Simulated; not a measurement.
# O8Ag2I2, r2SCAN: a self-consistent calculation at fixed positions

Program: an electronic-structure code (development build), plane waves with its own PAW datasets. The cell matches entry 1509390 of the Crystallography Open Database, at 1.040 times its volume per atom.

## Input

Lengths are in Å, energies in eV and positions fractional. Keys for the starting density, mixing and convergence are left out.

```yaml
crystal:
  lattice:
    - [0.0, 5.45028, 0.0]
    - [5.45028, 0.0, 0.0]
    - [2.72514, 2.72514, -6.098255]
  atoms:
    - { symbol: O, position: [0.18, 0.25, 0.9] }
    - { symbol: O, position: [0.75, 0.92, 0.4] }
    - { symbol: O, position: [0.42, 0.85, 0.9] }
    - { symbol: O, position: [0.35, 0.68, 0.4] }
    - { symbol: O, position: [0.82, 0.75, 0.1] }
    - { symbol: O, position: [0.25, 0.08, 0.6] }
    - { symbol: O, position: [0.58, 0.15, 0.1] }
    - { symbol: O, position: [0.65, 0.32, 0.6] }
    - { symbol: Ag, position: [0.125, 0.375, 0.25] }
    - { symbol: Ag, position: [0.875, 0.625, 0.75] }
    - { symbol: I, position: [0.375, 0.125, 0.75] }
    - { symbol: I, position: [0.625, 0.875, 0.25] }
kpoints:
  mp_grid: { grid: [4, 4, 3], shift: [0.5, 0.5, 0.0] }
magnetization:
  spin_polarized: false
scf:
  occupations: { method: gaussian, width: 0.0487 }
  lower_state_search: "off"
hamiltonian:
  pseudopotentials: { kind: paw }
  xc: r2scan
basis:
  ecutwfc: 500
```

## Result

- Free energy: -34781.9250 eV per cell, -2898.4937 eV per atom (its zero depends on the PAW datasets)
- Energy extrapolated to zero smearing: -34781.9250 eV per cell
- Valence electrons: 120
- k-points at the start of the run: 24
- Spin: not polarised

Electrons near each atom are the smooth valence density's integral over a sphere (radii in Å: O 0.95, Ag 1.40, I 1.40). The spheres may overlap, only waves up to 11 Å⁻¹ are summed, and the values aren't ionic charges.

| Atom | Electrons |
|---|---|
| O 1 | 6.10 |
| O 2 | 6.10 |
| O 3 | 6.10 |
| O 4 | 6.10 |
| O 5 | 6.10 |
| O 6 | 6.10 |
| O 7 | 6.10 |
| O 8 | 6.10 |
| Ag 9 | 17.67 |
| Ag 10 | 17.67 |
| I 11 | 20.05 |
| I 12 | 20.05 |

Long-wave Fourier components of the smooth valence density, as its integral over the cell times exp(-iG·r), in electrons:

| h k l | d, Å | Re | Im |
|---|---|---|---|
| 0 1 0 | 4.976 | 7.33 | 0.00 |
| 0 1 1 | 4.976 | 7.33 | 0.00 |
| 1 0 0 | 4.976 | -7.33 | 0.00 |
| 1 0 1 | 4.976 | 7.33 | 0.00 |
| 0 1 2 | 3.259 | -3.54 | 0.00 |
| 0 1 -1 | 3.259 | -3.54 | 0.00 |
| 1 0 2 | 3.259 | 3.54 | 0.00 |
| 1 0 -1 | 3.259 | -3.54 | 0.00 |
| 1 1 0 | 3.258 | -52.5 | 0.00 |
| 1 1 2 | 3.258 | 52.5 | 0.00 |
| 1 -1 1 | 3.258 | 52.5 | 0.00 |
| 1 -1 -1 | 3.258 | -52.5 | 0.00 |
| 0 0 2 | 3.049 | -34.2 | 0.00 |
| 0 2 1 | 2.725 | 29.1 | 0.00 |

This state isn't known to be the ground state.
